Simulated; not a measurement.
# Ni2Na2Si6, r2SCAN: a self-consistent calculation at fixed positions

Program: an electronic-structure code (development build), plane waves with its own PAW datasets. The cell is a known structure type with other elements put in, at an estimated volume. It was generated, and needn't be a real material.

## Input

Lengths are in Å, energies in eV and positions fractional. Keys for the starting density, mixing and convergence are left out.

```yaml
crystal:
  lattice:
    - [3.221339, 0.0, 0.0]
    - [1.61067, -5.345186, 0.0]
    - [0.0, 0.0, -7.862263]
  atoms:
    - { symbol: Ni, position: [0.0, 0.0, 0.0] }
    - { symbol: Ni, position: [0.0, 0.0, 0.5] }
    - { symbol: Na, position: [0.254, 0.492, 0.75] }
    - { symbol: Na, position: [0.746, 0.508, 0.25] }
    - { symbol: Si, position: [0.9276, 0.1448, 0.75] }
    - { symbol: Si, position: [0.0724, 0.8552, 0.25] }
    - { symbol: Si, position: [0.6273, 0.7454, 0.9424] }
    - { symbol: Si, position: [0.3727, 0.2546, 0.4424] }
    - { symbol: Si, position: [0.3727, 0.2546, 0.0576] }
    - { symbol: Si, position: [0.6273, 0.7454, 0.5576] }
kpoints:
  mp_grid: { grid: [6, 4, 3], shift: [0.0, 0.0, 0.0] }
magnetization:
  spin_polarized: false
scf:
  occupations: { method: tetrahedron }
  lower_state_search: "off"
hamiltonian:
  pseudopotentials: { kind: paw }
  xc: r2scan
basis:
  ecutwfc: 500
```

## Result

- Free energy: -18494.5592 eV per cell, -1849.4559 eV per atom (its zero depends on the PAW datasets)
- Valence electrons: 78
- k-points at the start of the run: 28
- Spin: not polarised

Electrons near each atom are the smooth valence density's integral over a sphere (radii in Å: Ni 1.38, Na 1.40, Si 1.40). The spheres may overlap, only waves up to 11 Å⁻¹ are summed, and the values aren't ionic charges.

| Atom | Electrons |
|---|---|
| Ni 1 | 19.03 |
| Ni 2 | 19.03 |
| Na 3 | 8.96 |
| Na 4 | 8.96 |
| Si 5 | 3.70 |
| Si 6 | 3.70 |
| Si 7 | 3.58 |
| Si 8 | 3.58 |
| Si 9 | 3.58 |
| Si 10 | 3.58 |

Long-wave Fourier components of the smooth valence density, as its integral over the cell times exp(-iG·r), in electrons:

| h k l | d, Å | Re | Im |
|---|---|---|---|
| 0 1 0 | 5.345 | 19.7 | 0.00 |
| 0 1 1 | 4.420 | 1.08 | 0.00 |
| 0 1 -1 | 4.420 | -1.08 | 0.00 |
| 0 0 2 | 3.931 | 17.7 | 0.00 |
| 0 1 2 | 3.167 | 40.1 | 0.00 |
| 0 1 -2 | 3.167 | 40.1 | 0.00 |
| 1 0 0 | 3.084 | 26.3 | 0.00 |
| 1 1 0 | 3.084 | 26.4 | 0.00 |
| 1 0 1 | 2.871 | 11.2 | 0.00 |
| 1 0 -1 | 2.871 | -11.2 | 0.00 |
| 1 1 1 | 2.871 | -11.2 | 0.00 |
| 1 1 -1 | 2.871 | 11.2 | 0.00 |
| 0 2 0 | 2.673 | 35.2 | 0.00 |
| 0 2 1 | 2.530 | -0.08 | 0.00 |

This state isn't known to be the ground state.
